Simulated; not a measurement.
# AsNH4, a composed functional: a self-consistent calculation at fixed positions

Program: an electronic-structure code (development build), plane waves with its own PAW datasets. The system is an isolated atom, molecule or cluster in a periodic box.

## Input

Lengths are in Å, energies in eV and positions fractional. Keys for the starting density, mixing and convergence are left out.

```yaml
crystal:
  lattice:
    - [14.794815, 0.0, 0.0]
    - [0.0, 14.148636, 0.0]
    - [0.0, 0.0, 13.144943]
  atoms:
    - { symbol: As, position: [0.454708537, 0.539868498, 0.446593739] }
    - { symbol: "N", position: [0.566020485, 0.480253032, 0.460188123] }
    - { symbol: H, position: [0.396790988, 0.456053279, 0.470886951] }
    - { symbol: H, position: [0.452762017, 0.585087252, 0.553406261] }
    - { symbol: H, position: [0.603209012, 0.512297481, 0.515593696] }
    - { symbol: H, position: [0.555252833, 0.414912748, 0.485295531] }
kpoints:
  mp_grid: { grid: [1, 1, 1], shift: [0.0, 0.0, 0.0] }
magnetization:
  spin_polarized: false
scf:
  occupations: { method: fermi_dirac, width: 0.0281 }
  lower_state_search: "off"
hamiltonian:
  pseudopotentials: { kind: paw }
  xc: { exchange: { slater: 0.17, rpw86: 0.83 }, correlation: pbesol }
basis:
  ecutwfc: 420
```

## Result

- Free energy: -5318.6596 eV per cell, -886.4433 eV per atom (its zero depends on the PAW datasets)
- Energy extrapolated to zero smearing: -5318.6596 eV per cell
- Valence electrons: 24
- k-points at the start of the run: 1
- Spin: not polarised

Electrons near each atom are the smooth valence density's integral over a sphere (radii in Å: As 1.40, N 1.02, H 0.66). The spheres may overlap, only waves up to 11 Å⁻¹ are summed, and the values aren't ionic charges.

| Atom | Electrons |
|---|---|
| As 1 | 14.58 |
| N 2 | 5.35 |
| H 3 | 0.72 |
| H 4 | 0.70 |
| H 5 | 0.96 |
| H 6 | 1.01 |

Long-wave Fourier components of the smooth valence density, as its integral over the cell times exp(-iG·r), in electrons:

| h k l | d, Å | Re | Im |
|---|---|---|---|
| 1 0 0 | 14.795 | -22.0 | -2.09 |
| 0 1 0 | 14.149 | -22.7 | 2.87 |
| 0 0 1 | 13.145 | -22.3 | -5.99 |
| 1 1 0 | 10.225 | 22.2 | -0.88 |
| 1 -1 0 | 10.225 | 19.5 | 4.68 |
| 1 0 1 | 9.827 | 19.7 | 7.40 |
| 1 0 -1 | 9.827 | 21.3 | -3.69 |
| 0 1 1 | 9.630 | 21.9 | 3.15 |
| 0 1 -1 | 9.630 | 20.3 | -8.31 |
| 1 1 1 | 8.071 | -20.6 | -4.84 |
| 1 1 -1 | 8.071 | -20.6 | 6.47 |
| 1 -1 1 | 8.071 | -16.6 | -9.16 |
| 1 -1 -1 | 8.071 | -19.6 | 0.77 |
| 2 0 0 | 7.397 | 16.8 | 3.96 |

This state isn't known to be the ground state.
